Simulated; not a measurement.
# Au4Ba4Sb4, PBE: a self-consistent calculation at fixed positions

Program: an electronic-structure code (development build), plane waves with its own PAW datasets. The cell is disordered. It was generated, and needn't be a real material.

## Input

Lengths are in Å, energies in eV and positions fractional. Keys for the starting density, mixing and convergence are left out.

```yaml
crystal:
  lattice:
    - [7.587511, -0.658934, 1.655488]
    - [1.01971, 7.057402, -0.901196]
    - [-0.39245, -2.215093, 7.37549]
  atoms:
    - { symbol: Au, position: [0.320709, 0.29454, 0.208349] }
    - { symbol: Au, position: [0.838742, 0.626383, 0.798372] }
    - { symbol: Au, position: [0.688651, 0.304152, 0.859732] }
    - { symbol: Au, position: [0.354573, 0.182807, 0.80842] }
    - { symbol: Ba, position: [0.51128, 0.714067, 0.265972] }
    - { symbol: Ba, position: [0.979217, 0.074267, 0.018892] }
    - { symbol: Ba, position: [0.079179, 0.608356, 0.106059] }
    - { symbol: Ba, position: [0.088823, 0.133407, 0.508756] }
    - { symbol: Sb, position: [0.182692, 0.636007, 0.605156] }
    - { symbol: Sb, position: [0.644009, 0.176328, 0.467694] }
    - { symbol: Sb, position: [0.579144, 0.969657, 0.939665] }
    - { symbol: Sb, position: [0.80075, 0.81707, 0.54971] }
kpoints:
  mp_grid: { grid: [3, 3, 3], shift: [0.5, 0.0, 0.5] }
magnetization:
  spin_polarized: false
scf:
  occupations: { method: fermi_dirac }
  lower_state_search: "off"
hamiltonian:
  pseudopotentials: { kind: paw }
  xc: pbe
basis:
  ecutwfc: 420
```

## Result

- Free energy: -102337.7175 eV per cell, -8528.1431 eV per atom (its zero depends on the PAW datasets)
- Energy extrapolated to zero smearing: -102337.5958 eV per cell
- Valence electrons: 176
- k-points at the start of the run: 14
- Spin: not polarised

Electrons near each atom are the smooth valence density's integral over a sphere (radii in Å: Au 1.40, Ba 1.40, Sb 1.40). The spheres may overlap, only waves up to 11 Å⁻¹ are summed, and the values aren't ionic charges.

| Atom | Electrons |
|---|---|
| Au 1 | 17.82 |
| Au 2 | 17.86 |
| Au 3 | 17.83 |
| Au 4 | 17.82 |
| Ba 5 | 7.40 |
| Ba 6 | 7.41 |
| Ba 7 | 7.39 |
| Ba 8 | 7.41 |
| Sb 9 | 13.03 |
| Sb 10 | 13.02 |
| Sb 11 | 13.09 |
| Sb 12 | 13.14 |

Long-wave Fourier components of the smooth valence density, as the integral over the cell of the density times exp(-iG·r), in electrons:

| h k l | d, Å | Re | Im |
|---|---|---|---|
| 1 0 0 | 7.621 | -12.1 | 12.6 |
| 0 0 1 | 6.882 | 8.07 | 30.7 |
| 0 1 0 | 6.516 | 4.42 | -20.2 |
| 0 1 -1 | 6.216 | 2.70 | -16.4 |
| 1 0 1 | 5.735 | -36.1 | 6.52 |
| 1 1 0 | 5.254 | -31.9 | 36.8 |
| 1 -1 1 | 5.018 | 28.2 | -27.6 |
| 1 -1 0 | 4.698 | 1.28 | -21.8 |
| 1 0 -1 | 4.649 | 12.9 | -4.32 |
| 1 1 -1 | 4.638 | -10.1 | -0.78 |
| 0 1 1 | 3.970 | -4.68 | -15.5 |
| 1 1 1 | 3.829 | -11.3 | -19.6 |
| 2 0 0 | 3.810 | -26.6 | -1.40 |
| 0 1 -2 | 3.768 | 3.47 | -2.37 |

This state isn't known to be the ground state.
